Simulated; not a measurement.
# AlPSn4, a composed functional: a self-consistent calculation at fixed positions

Program: an electronic-structure code (development build), plane waves with its own PAW datasets. The cell is a known structure type with other elements put in, at an estimated volume. It was generated, and needn't be a real material.

## Input

Lengths are in Å, energies in eV and positions fractional. Keys for the starting density, mixing and convergence are left out.

```yaml
crystal:
  lattice:
    - [5.033868, 0.0, 0.0]
    - [0.0, 3.286835, 0.0]
    - [0.240138, 0.0, 5.288119]
  atoms:
    - { symbol: Al, position: [0.0, 0.0, 0.0] }
    - { symbol: P, position: [0.5, 0.5, 0.5] }
    - { symbol: Sn, position: [0.69, 0.0, 0.33] }
    - { symbol: Sn, position: [0.31, 0.0, 0.67] }
    - { symbol: Sn, position: [0.774, 0.5, 0.814] }
    - { symbol: Sn, position: [0.226, 0.5, 0.186] }
kpoints:
  mp_grid: { grid: [3, 4, 2], shift: [0, 0, 0] }
magnetization:
  spin_polarized: false
scf:
  occupations: { method: cold, width: 0.0438 }
hamiltonian:
  pseudopotentials: { kind: paw }
  xc: { preset: r2scan0, exx: 0.21 }
basis:
  ecutwfc: 500
```

## Result

The hybrid ran on the mesh above. Its free energy and density were then corrected to a 4×6×4 mesh, by adding the change that an r2SCAN run showed between the two meshes.

- Free energy: -25430.1951 eV per cell, -4238.3659 eV per atom (its zero depends on the PAW datasets)
- Valence electrons: 64
- k-points at the start of the run: 12
- Spin: not polarised

Electrons near each atom are the smooth valence density's integral over a sphere (radii in Å: Al 1.40, P 1.39, Sn 1.40). The spheres may overlap, only waves up to 11 Å⁻¹ are summed, and the values aren't ionic charges.

| Atom | Electrons |
|---|---|
| Al 1 | 3.99 |
| P 2 | 7.27 |
| Sn 3 | 13.47 |
| Sn 4 | 13.47 |
| Sn 5 | 13.12 |
| Sn 6 | 13.12 |

Long-wave Fourier components of the smooth valence density, as its integral over the cell times exp(-iG·r), in electrons:

| h k l | d, Å | Re | Im |
|---|---|---|---|
| 0 0 1 | 5.288 | -3.75 | 0.00 |
| 1 0 0 | 5.029 | -6.59 | 0.00 |
| 1 0 1 | 3.729 | 6.49 | 0.00 |
| 1 0 -1 | 3.564 | 9.75 | 0.00 |
| 0 1 0 | 3.287 | -1.39 | 0.00 |
| 0 1 1 | 2.792 | -11.3 | 0.00 |
| 0 1 -1 | 2.792 | -11.3 | 0.00 |
| 1 1 0 | 2.751 | -5.86 | 0.00 |
| 1 -1 0 | 2.751 | -5.86 | 0.00 |
| 0 0 2 | 2.644 | -16.1 | 0.00 |
| 2 0 0 | 2.514 | -21.8 | 0.00 |
| 1 1 1 | 2.466 | 23.9 | 0.00 |
| 1 -1 1 | 2.466 | 23.9 | 0.00 |
| 1 1 -1 | 2.416 | -22.2 | 0.00 |

This state isn't known to be the ground state.
